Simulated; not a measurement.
# Cs2SbAgCl6, a composed functional: a self-consistent calculation at fixed positions

Program: an electronic-structure code (development build), plane waves with its own PAW datasets. The cell matches entry 1546185 of the Crystallography Open Database, at 1.004 times its volume per atom.

## Input

Lengths are in Å, energies in eV and positions fractional. Keys for the starting density, mixing and convergence are left out.

```yaml
crystal:
  lattice:
    - [0.0, 5.338369, 5.338369]
    - [5.338369, 0.0, 5.338369]
    - [5.338369, 5.338369, 0.0]
  atoms:
    - { symbol: Cs, position: [0.25, 0.25, 0.25] }
    - { symbol: Cs, position: [0.75, 0.75, 0.75] }
    - { symbol: Sb, position: [0.0, 0.0, 0.0] }
    - { symbol: Ag, position: [0.5, 0.5, 0.5] }
    - { symbol: Cl, position: [0.75373, 0.24627, 0.24627] }
    - { symbol: Cl, position: [0.24627, 0.75373, 0.24627] }
    - { symbol: Cl, position: [0.24627, 0.75373, 0.75373] }
    - { symbol: Cl, position: [0.75373, 0.24627, 0.75373] }
    - { symbol: Cl, position: [0.24627, 0.24627, 0.75373] }
    - { symbol: Cl, position: [0.75373, 0.75373, 0.24627] }
kpoints:
  mp_grid: { grid: [3, 3, 3], shift: [0.0, 0.0, 0.0] }
magnetization:
  spin_polarized: false
scf:
  occupations: { method: methfessel_paxton, width: 0.0815 }
  lower_state_search: "off"
hamiltonian:
  pseudopotentials: { kind: paw }
  xc: { exchange: slater, correlation: pbe }
total_charge: -1
basis:
  ecutwfc: 420
```

## Result

- Free energy: -30727.1635 eV per cell, -3072.7164 eV per atom (its zero depends on the PAW datasets)
- Energy extrapolated to zero smearing: -30727.1612 eV per cell
- Valence electrons: 95
- k-points at the start of the run: 4
- Spin: not polarised

Electrons near each atom are the smooth valence density's integral over a sphere (radii in Å: Cs 1.40, Sb 1.40, Ag 1.40, Cl 1.28). The spheres may overlap, only waves up to 11 Å⁻¹ are summed, and the values aren't ionic charges.

| Atom | Electrons |
|---|---|
| Cs 1 | 6.66 |
| Cs 2 | 6.66 |
| Sb 3 | 13.04 |
| Ag 4 | 17.99 |
| Cl 5 | 6.15 |
| Cl 6 | 6.15 |
| Cl 7 | 6.15 |
| Cl 8 | 6.15 |
| Cl 9 | 6.15 |
| Cl 10 | 6.15 |

Long-wave Fourier components of the smooth valence density, as its integral over the cell times exp(-iG·r), in electrons:

| h k l | d, Å | Re | Im |
|---|---|---|---|
| 0 0 1 | 6.164 | -3.44 | 0.00 |
| 0 1 0 | 6.164 | -3.44 | 0.00 |
| 1 0 0 | 6.164 | -3.44 | 0.00 |
| 1 1 1 | 6.164 | -3.44 | 0.00 |
| 0 1 1 | 5.338 | 28.0 | 0.00 |
| 1 0 1 | 5.338 | 28.0 | 0.00 |
| 1 1 0 | 5.338 | 28.0 | 0.00 |
| 0 1 -1 | 3.775 | 24.4 | 0.00 |
| 1 0 -1 | 3.775 | 24.4 | 0.00 |
| 1 1 2 | 3.775 | 24.4 | 0.00 |
| 1 -1 0 | 3.775 | 24.4 | 0.00 |
| 1 2 1 | 3.775 | 24.4 | 0.00 |
| 2 1 1 | 3.775 | 24.4 | 0.00 |
| 1 1 -1 | 3.219 | -4.14 | 0.00 |

This state isn't known to be the ground state.
